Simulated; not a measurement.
# Li4Zn2Sn2Se8, r2SCAN: a self-consistent calculation at fixed positions

Program: an electronic-structure code (development build), plane waves with its own PAW datasets. The cell is a known structure type with other elements put in, at an estimated volume, with no exact symmetry. It was generated, and needn't be a real material.

## Input

Lengths are in Å, energies in eV and positions fractional. Keys for the starting density, mixing and convergence are left out.

```yaml
crystal:
  lattice:
    - [6.72364237, 0.04281018, -0.08462621]
    - [0.04481843, 7.15563589, 0.07834492]
    - [-0.11576914, 0.09409256, 8.63110479]
  atoms:
    - { symbol: Li, position: [0.042922, 0.871913, 0.890266] }
    - { symbol: Li, position: [0.550122, 0.150533, 0.392241] }
    - { symbol: Li, position: [0.552415, 0.712146, 0.094823] }
    - { symbol: Li, position: [0.050269, 0.32025, 0.643049] }
    - { symbol: Zn, position: [0.524141, 0.656707, 0.641438] }
    - { symbol: Zn, position: [0.031653, 0.287648, 0.144158] }
    - { symbol: Sn, position: [0.982924, 0.82135, 0.37473] }
    - { symbol: Sn, position: [0.505266, 0.166928, 0.912411] }
    - { symbol: Se, position: [0.669268, 0.344901, 0.639356] }
    - { symbol: Se, position: [0.090473, 0.65651, 0.181199] }
    - { symbol: Se, position: [0.643546, 0.877826, 0.87851] }
    - { symbol: Se, position: [0.178365, 0.145654, 0.393028] }
    - { symbol: Se, position: [0.665763, 0.830213, 0.440051] }
    - { symbol: Se, position: [0.160458, 0.183218, 0.933318] }
    - { symbol: Se, position: [0.09776, 0.68766, 0.629563] }
    - { symbol: Se, position: [0.650411, 0.331411, 0.158885] }
kpoints:
  mp_grid: { grid: [3, 3, 2], shift: [0.0, 0.5, 0.0] }
magnetization:
  spin_polarized: false
scf:
  occupations: { method: fermi_dirac }
  lower_state_search: "off"
hamiltonian:
  pseudopotentials: { kind: paw }
  xc: r2scan
basis:
  ecutwfc: 500
```

## Result

- Free energy: -63384.4101 eV per cell, -3961.5256 eV per atom (its zero depends on the PAW datasets)
- Energy extrapolated to zero smearing: -63384.4100 eV per cell
- Valence electrons: 192
- k-points at the start of the run: 10
- Spin: not polarised

Electrons near each atom are the smooth valence density's integral over a sphere (radii in Å: Li 1.40, Zn 1.40, Sn 1.40, Se 1.40). The spheres may overlap, only waves up to 11 Å⁻¹ are summed, and the values aren't ionic charges.

| Atom | Electrons |
|---|---|
| Li 1 | 2.62 |
| Li 2 | 2.84 |
| Li 3 | 2.57 |
| Li 4 | 2.59 |
| Zn 5 | 11.11 |
| Zn 6 | 11.34 |
| Sn 7 | 12.73 |
| Sn 8 | 12.41 |
| Se 9 | 15.00 |
| Se 10 | 15.30 |
| Se 11 | 15.28 |
| Se 12 | 15.06 |
| Se 13 | 15.41 |
| Se 14 | 15.40 |
| Se 15 | 15.08 |
| Se 16 | 15.02 |

Long-wave Fourier components of the smooth valence density, as the integral over the cell of the density times exp(-iG·r), in electrons:

| h k l | d, Å | Re | Im |
|---|---|---|---|
| 0 0 1 | 8.627 | -4.67 | -4.12 |
| 0 1 0 | 7.154 | 7.82 | -2.32 |
| 1 0 0 | 6.721 | 6.32 | 8.25 |
| 0 1 1 | 5.568 | -0.74 | -31.2 |
| 0 1 -1 | 5.448 | 11.0 | -32.9 |
| 1 0 -1 | 5.371 | 2.32 | 22.6 |
| 1 0 1 | 5.236 | -12.5 | -34.9 |
| 1 1 0 | 4.931 | -13.0 | 6.22 |
| 1 -1 0 | 4.867 | 5.79 | -13.0 |
| 0 0 2 | 4.314 | 6.26 | -2.92 |
| 1 -1 -1 | 4.302 | -1.81 | 7.96 |
| 1 1 -1 | 4.288 | -14.8 | -1.64 |
| 1 1 1 | 4.274 | -8.41 | -1.50 |
| 1 -1 1 | 4.179 | -17.2 | 4.41 |

This state isn't known to be the ground state.
